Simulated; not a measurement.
# LiAl2O6Bi, r2SCAN: a self-consistent calculation at fixed positions

Program: an electronic-structure code (development build), plane waves with its own PAW datasets. The cell is a known structure type with other elements put in, then strained and with its atoms displaced. It was generated, and needn't be a real material.

## Input

Lengths are in Å, energies in eV and positions fractional. Keys for the starting density, mixing and convergence are left out.

```yaml
crystal:
  lattice:
    - [5.17001, -0.047596, 0.025598]
    - [-2.626224, 4.589478, -0.013436]
    - [0.03592, -0.001032, 7.453775]
  atoms:
    - { symbol: Li, position: [0.023655, 0.998828, 0.995525] }
    - { symbol: Al, position: [0.306838, 0.650484, 0.013626] }
    - { symbol: Al, position: [0.640162, 0.31064, 0.006131] }
    - { symbol: O, position: [0.966189, 0.611715, 0.128189] }
    - { symbol: O, position: [0.354798, 0.336133, 0.126587] }
    - { symbol: O, position: [0.652307, 0.021141, 0.126452] }
    - { symbol: O, position: [0.365193, 0.012986, 0.871274] }
    - { symbol: O, position: [0.651099, 0.649296, 0.852605] }
    - { symbol: O, position: [0.009528, 0.335502, 0.857201] }
    - { symbol: Bi, position: [0.004778, 0.000414, 0.485669] }
kpoints:
  mp_grid: { grid: [4, 4, 3], shift: [0.0, 0.0, 0.5] }
magnetization:
  spin_polarized: false
scf:
  occupations: { method: gaussian, width: 0.0589 }
  lower_state_search: "off"
hamiltonian:
  pseudopotentials: { kind: paw }
  xc: r2scan
basis:
  ecutwfc: 500
```

## Result

- Free energy: -17104.0849 eV per cell, -1710.4085 eV per atom (its zero depends on the PAW datasets)
- Energy extrapolated to zero smearing: -17104.0682 eV per cell
- Valence electrons: 60
- k-points at the start of the run: 26
- Spin: not polarised

Electrons near each atom are the smooth valence density's integral over a sphere (radii in Å: Li 1.40, Al 1.40, O 0.95, Bi 1.40). The spheres may overlap, only waves up to 11 Å⁻¹ are summed, and the values aren't ionic charges.

| Atom | Electrons |
|---|---|
| Li 1 | 3.50 |
| Al 2 | 2.87 |
| Al 3 | 4.06 |
| O 4 | 5.65 |
| O 5 | 5.66 |
| O 6 | 5.59 |
| O 7 | 5.60 |
| O 8 | 5.44 |
| O 9 | 5.49 |
| Bi 10 | 12.27 |

Long-wave Fourier components of the smooth valence density, as its integral over the cell times exp(-iG·r), in electrons:

| h k l | d, Å | Re | Im |
|---|---|---|---|
| 0 0 1 | 7.454 | 17.5 | -0.45 |
| 0 1 0 | 4.565 | 9.61 | -2.81 |
| 1 -1 0 | 4.534 | 9.62 | -1.31 |
| 1 0 0 | 4.463 | 9.09 | 0.45 |
| 0 1 -1 | 3.893 | -8.49 | -1.55 |
| 0 1 1 | 3.893 | -10.1 | -2.32 |
| 1 -1 1 | 3.889 | -11.2 | -0.45 |
| 1 -1 -1 | 3.859 | -8.73 | -1.16 |
| 1 0 1 | 3.844 | -9.51 | -0.57 |
| 1 0 -1 | 3.815 | -10.5 | 1.17 |
| 0 0 2 | 3.727 | 9.46 | 1.11 |
| 1 -1 2 | 2.891 | 7.37 | 1.23 |
| 0 1 -2 | 2.887 | 10.9 | -2.80 |
| 0 1 2 | 2.887 | 9.18 | 2.31 |

This state isn't known to be the ground state.
